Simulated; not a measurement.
# MgRh6C4, r2SCAN: a self-consistent calculation at fixed positions

Program: an electronic-structure code (development build), plane waves with its own PAW datasets. The cell is a slab in vacuum. It was generated, and needn't be a real material.

## Input

Lengths are in Å, energies in eV and positions fractional. Keys for the starting density, mixing and convergence are left out.

```yaml
crystal:
  lattice:
    - [6.297572, 0.0, 0.0]
    - [3.162559, 5.567068, 0.0]
    - [0.0, 0.0, 18.67236603]
  atoms:
    - { symbol: Mg, position: [0.009862, 0.009732, 0.45872677] }
    - { symbol: Rh, position: [0.533287, 0.946797, 0.45730063] }
    - { symbol: Rh, position: [0.933896, 0.546798, 0.45521815] }
    - { symbol: Rh, position: [0.531506, 0.546365, 0.45721651] }
    - { symbol: Rh, position: [0.194908, 0.637143, 0.54269771] }
    - { symbol: Rh, position: [0.603146, 0.234089, 0.54263794] }
    - { symbol: Rh, position: [0.20058, 0.213306, 0.54307347] }
    - { symbol: C, position: [0.340746, 0.326941, 0.45836705] }
    - { symbol: C, position: [0.81949, 0.390512, 0.54360917] }
    - { symbol: C, position: [0.365468, 0.841622, 0.54417531] }
    - { symbol: C, position: [0.810365, 0.833902, 0.54478185] }
kpoints:
  mp_grid: { grid: [4, 3, 1], shift: [0.5, 0.5, 0.0] }
magnetization:
  spin_polarized: false
scf:
  occupations: { method: fermi_dirac }
  lower_state_search: "off"
hamiltonian:
  pseudopotentials: { kind: paw }
  xc: r2scan
efield:
  axis: 3
  dipole_correction: true
basis:
  ecutwfc: 500
```

## Result

- Free energy: -41410.4648 eV per cell, -3764.5877 eV per atom (its zero depends on the PAW datasets)
- Energy extrapolated to zero smearing: -41410.3515 eV per cell
- Valence electrons: 128
- k-points at the start of the run: 6
- Spin: not polarised

Electrons near each atom are the smooth valence density's integral over a sphere (radii in Å: Mg 1.40, Rh 1.40, C 1.06). The spheres may overlap, only waves up to 11 Å⁻¹ are summed, and the values aren't ionic charges.

| Atom | Electrons |
|---|---|
| Mg 1 | 8.90 |
| Rh 2 | 16.50 |
| Rh 3 | 16.41 |
| Rh 4 | 16.49 |
| Rh 5 | 16.59 |
| Rh 6 | 16.63 |
| Rh 7 | 16.66 |
| C 8 | 3.68 |
| C 9 | 3.53 |
| C 10 | 3.53 |
| C 11 | 3.42 |

Long-wave Fourier components of the smooth valence density, as its integral over the cell times exp(-iG·r), in electrons:

| h k l | d, Å | Re | Im |
|---|---|---|---|
| 0 0 1 | 18.672 | -122 | -0.46 |
| 0 0 2 | 9.336 | 104 | 0.89 |
| 0 0 3 | 6.224 | -78.1 | -1.31 |
| 0 1 0 | 5.567 | -11.1 | -4.24 |
| 1 1 0 | 5.487 | -7.33 | 5.14 |
| 1 0 0 | 5.476 | -10.3 | -6.66 |
| 0 1 1 | 5.335 | 16.7 | 5.33 |
| 0 1 -1 | 5.335 | 4.16 | 2.86 |
| 1 1 1 | 5.265 | 1.01 | -1.74 |
| 1 1 -1 | 5.265 | 12.7 | -8.12 |
| 1 0 1 | 5.254 | 16.0 | 8.14 |
| 1 0 -1 | 5.254 | 3.59 | 4.64 |
| 0 1 2 | 4.782 | -20.3 | -5.86 |
| 0 1 -2 | 4.782 | 3.03 | -1.50 |

This state isn't known to be the ground state.
